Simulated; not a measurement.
# N4C4Na4S4, PBE: a self-consistent calculation at fixed positions

Program: an electronic-structure code (development build), plane waves with its own PAW datasets. The cell matches entry 2106749 of the Crystallography Open Database, at 0.986 times its volume per atom.

## Input

Lengths are in Å, energies in eV and positions fractional. Keys for the starting density, mixing and convergence are left out.

```yaml
crystal:
  lattice:
    - [4.015447, 0.0, 0.0]
    - [0.0, 5.573859, 0.0]
    - [0.0, 0.0, 13.211668]
  atoms:
    - { symbol: "N", position: [0.25, 0.70826, 0.06412] }
    - { symbol: "N", position: [0.25, 0.79174, 0.56412] }
    - { symbol: "N", position: [0.75, 0.29174, 0.93588] }
    - { symbol: "N", position: [0.75, 0.20826, 0.43588] }
    - { symbol: C, position: [0.25, 0.88101, 0.11421] }
    - { symbol: C, position: [0.25, 0.61899, 0.61421] }
    - { symbol: C, position: [0.75, 0.11899, 0.88579] }
    - { symbol: C, position: [0.75, 0.38101, 0.38579] }
    - { symbol: Na, position: [0.25, 0.93949, 0.39263] }
    - { symbol: Na, position: [0.25, 0.56051, 0.89263] }
    - { symbol: Na, position: [0.75, 0.06051, 0.60737] }
    - { symbol: Na, position: [0.75, 0.43949, 0.10737] }
    - { symbol: S, position: [0.25, 0.12013, 0.18592] }
    - { symbol: S, position: [0.25, 0.37987, 0.68592] }
    - { symbol: S, position: [0.75, 0.87987, 0.81408] }
    - { symbol: S, position: [0.75, 0.62013, 0.31408] }
kpoints:
  mp_grid: { grid: [5, 3, 2], shift: [0.5, 0.0, 0.5] }
magnetization:
  spin_polarized: false
scf:
  occupations: { method: fermi_dirac }
  lower_state_search: "off"
hamiltonian:
  pseudopotentials: { kind: paw }
  xc: pbe
basis:
  ecutwfc: 420
```

## Result

- Free energy: -12099.2356 eV per cell, -756.2022 eV per atom (its zero depends on the PAW datasets)
- Energy extrapolated to zero smearing: -12099.2356 eV per cell
- Valence electrons: 96
- k-points at the start of the run: 6
- Spin: not polarised

Electrons near each atom are the smooth valence density's integral over a sphere (radii in Å: N 1.02, C 1.06, Na 1.40, S 1.32). The spheres may overlap, only waves up to 11 Å⁻¹ are summed, and the values aren't ionic charges.

| Atom | Electrons |
|---|---|
| N 1 | 5.35 |
| N 2 | 5.35 |
| N 3 | 5.35 |
| N 4 | 5.35 |
| C 5 | 4.87 |
| C 6 | 4.87 |
| C 7 | 4.87 |
| C 8 | 4.87 |
| Na 9 | 8.28 |
| Na 10 | 8.28 |
| Na 11 | 8.28 |
| Na 12 | 8.28 |
| S 13 | 5.69 |
| S 14 | 5.69 |
| S 15 | 5.69 |
| S 16 | 5.69 |

Long-wave Fourier components of the smooth valence density, as its integral over the cell times exp(-iG·r), in electrons:

| h k l | d, Å | Re | Im |
|---|---|---|---|
| 0 0 2 | 6.606 | 7.97 | 0.00 |
| 0 1 1 | 5.136 | -14.8 | 0.00 |
| 0 1 -1 | 5.136 | -14.8 | 0.00 |
| 0 1 2 | 4.260 | 0.54 | 0.00 |
| 0 1 -2 | 4.260 | -0.54 | 0.00 |
| 0 1 3 | 3.455 | -2.97 | 0.00 |
| 0 1 -3 | 3.455 | -2.97 | 0.00 |
| 1 0 2 | 3.431 | -2.71 | 0.00 |
| 1 0 -2 | 3.431 | 2.71 | 0.00 |
| 0 0 4 | 3.303 | -35.3 | 0.00 |
| 1 1 0 | 3.258 | 22.8 | 0.00 |
| 1 -1 0 | 3.258 | -22.8 | 0.00 |
| 1 1 1 | 3.163 | -26.4 | 0.00 |
| 1 1 -1 | 3.163 | 26.4 | 0.00 |

This state isn't known to be the ground state.
